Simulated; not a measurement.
# LaFeO2, r2SCAN: a self-consistent calculation at fixed positions

Program: an electronic-structure code (development build), plane waves with its own PAW datasets. The cell is a known structure type with other elements put in, then strained and with its atoms displaced. It was generated, and needn't be a real material.

## Input

Lengths are in Å, energies in eV and positions fractional. Keys for the starting density, mixing and convergence are left out.

```yaml
crystal:
  lattice:
    - [4.084036, -0.011655, 0.010619]
    - [-0.011655, 4.062795, 0.013452]
    - [0.009245, 0.011712, 3.532705]
  atoms:
    - { symbol: La, position: [0.492257, 0.464565, 0.55329] }
    - { symbol: Fe, position: [0.002142, 0.981486, 0.050352], spin: -0.93 }
    - { symbol: O, position: [0.527445, 0.977963, 0.984452] }
    - { symbol: O, position: [0.045695, 0.477111, 0.025646] }
kpoints:
  mp_grid: { grid: [5, 5, 5], shift: [0.0, 0.5, 0.5] }
magnetization:
  spin_polarized: true
scf:
  occupations: { method: fermi_dirac }
hamiltonian:
  pseudopotentials: { kind: paw }
  xc: r2scan
basis:
  ecutwfc: 500
```

## Result

- Free energy: -11891.7452 eV per cell, -2972.9363 eV per atom (its zero depends on the PAW datasets)
- Valence electrons: 39
- Spin: collinear
- Total spin moment of the cell: about -3.3 μB

Electrons near each atom are the smooth valence density's integral over a sphere (radii in Å: La 1.40, Fe 1.40, O 0.95). The spheres may overlap, only waves up to 11 Å⁻¹ are summed, and the values aren't ionic charges. The spin moments are the program's own, from other spheres that don't overlap.

| Atom | Electrons | Spin moment, μB |
|---|---|---|
| La 1 | 8.17 | 0.05 |
| Fe 2 | 15.66 | -3.05 |
| O 3 | 5.71 | -0.09 |
| O 4 | 5.71 | -0.09 |

Long-wave Fourier components of the smooth valence density, as its integral over the cell times exp(-iG·r), in electrons:

| h k l | d, Å | Re | Im |
|---|---|---|---|
| 1 0 0 | 4.084 | 6.93 | -1.08 |
| 0 1 0 | 4.063 | 7.15 | 0.16 |
| 0 0 1 | 3.533 | 16.6 | -2.44 |
| 1 -1 0 | 2.889 | 6.64 | 1.10 |
| 1 1 0 | 2.872 | 5.83 | 2.92 |
| 1 0 1 | 2.679 | 12.7 | -5.85 |
| 0 1 1 | 2.675 | 13.4 | -1.43 |
| 1 0 -1 | 2.665 | 13.1 | 4.95 |
| 0 1 -1 | 2.657 | 12.4 | 5.01 |
| 1 1 1 | 2.238 | 0.14 | -0.99 |
| 1 -1 -1 | 2.237 | 0.47 | 3.78 |
| 1 -1 1 | 2.235 | 0.23 | -0.31 |
| 1 1 -1 | 2.219 | -0.19 | 3.01 |
| 2 0 0 | 2.042 | 15.8 | -2.85 |

This state isn't known to be the ground state.
